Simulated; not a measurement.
# Pr4Co4Al2C2, r2SCAN: a self-consistent calculation at fixed positions

Program: an electronic-structure code (development build), plane waves with its own PAW datasets. The cell matches entry 7713550 of the Crystallography Open Database, at 1.045 times its volume per atom.

## Input

Lengths are in Å, energies in eV and positions fractional. Keys for the starting density, mixing and convergence are left out.

```yaml
crystal:
  lattice:
    - [0.0, 0.0, 8.97482506]
    - [-4.19007832, 6.20565923, 0.0]
    - [2.09503916, 3.10282961, -4.48741253]
  atoms:
    - { symbol: Pr, position: [0.44019, 0.75, 0.5], spin: 2.0 }
    - { symbol: Pr, position: [0.94019, 0.25, 0.5], spin: -2.0 }
    - { symbol: Pr, position: [0.05981, 0.75, 0.5], spin: 2.0 }
    - { symbol: Pr, position: [0.55981, 0.25, 0.5], spin: -2.0 }
    - { symbol: Co, position: [0.146315, 0.146315, 0.29263], spin: 3.0 }
    - { symbol: Co, position: [0.646315, 0.646315, 0.29263], spin: -3.0 }
    - { symbol: Co, position: [0.353685, 0.353685, 0.70737], spin: 3.0 }
    - { symbol: Co, position: [0.853685, 0.853685, 0.70737], spin: -3.0 }
    - { symbol: Al, position: [0.0, 0.5, 0.0], spin: 0.0 }
    - { symbol: Al, position: [0.5, 0.0, 0.0], spin: 0.0 }
    - { symbol: C, position: [0.0, 0.0, 0.0], spin: 0.0 }
    - { symbol: C, position: [0.5, 0.5, 0.0], spin: 0.0 }
kpoints:
  mp_grid: { grid: [4, 3, 5], shift: [0.5, 0.0, 0.0] }
magnetization:
  spin_polarized: true
scf:
  occupations: { method: fermi_dirac }
hamiltonian:
  pseudopotentials: { kind: paw }
  xc: r2scan
basis:
  ecutwfc: 500
```

## Result

- Free energy: -49908.9380 eV per cell, -4159.0782 eV per atom (its zero depends on the PAW datasets)
- Energy extrapolated to zero smearing: -49908.7329 eV per cell
- Valence electrons: 134
- k-points at the start of the run: 30
- Spin: collinear
- Total spin moment of the cell: about 0.0 μB

Electrons near each atom are the smooth valence density's integral over a sphere (radii in Å: Pr 1.40, Co 1.39, Al 1.40, C 1.06). The spheres may overlap, only waves up to 11 Å⁻¹ are summed, and the values aren't ionic charges. The spin moments are the program's own, from other spheres that don't overlap.

| Atom | Electrons | Spin moment, μB |
|---|---|---|
| Pr 1 | 10.42 | 2.16 |
| Pr 2 | 10.42 | -2.16 |
| Pr 3 | 10.42 | 2.16 |
| Pr 4 | 10.42 | -2.16 |
| Co 5 | 17.09 | 1.03 |
| Co 6 | 17.09 | -1.03 |
| Co 7 | 17.09 | 1.03 |
| Co 8 | 17.09 | -1.03 |
| Al 9 | 2.27 | 0.00 |
| Al 10 | 2.27 | 0.00 |
| C 11 | 3.92 | 0.00 |
| C 12 | 3.92 | 0.00 |

Long-wave Fourier components of the smooth valence density, as its integral over the cell times exp(-iG·r), in electrons:

| h k l | d, Å | Re | Im |
|---|---|---|---|
| 1 1 0 | 5.104 | 0.83 | 0.00 |
| 1 -1 -1 | 5.104 | 0.83 | 0.00 |
| 2 0 -1 | 4.487 | 43.7 | 0.00 |
| 1 1 -1 | 3.797 | 48.8 | 0.00 |
| 1 -1 0 | 3.797 | 48.8 | 0.00 |
| 0 2 0 | 3.473 | -34.3 | 0.00 |
| 0 0 1 | 3.473 | -34.2 | 0.00 |
| 0 2 1 | 3.103 | -14.3 | 0.00 |
| 2 2 -1 | 2.746 | 6.71 | 0.00 |
| 2 -2 -1 | 2.746 | 6.71 | 0.00 |
| 2 0 0 | 2.746 | 6.69 | 0.00 |
| 2 0 -2 | 2.746 | 6.69 | 0.00 |
| 3 1 -1 | 2.695 | -26.3 | 0.00 |
| 3 -1 -2 | 2.695 | -26.3 | 0.00 |

This state isn't known to be the ground state. An open f shell has many self-consistent states, and a run often ends in a higher one.
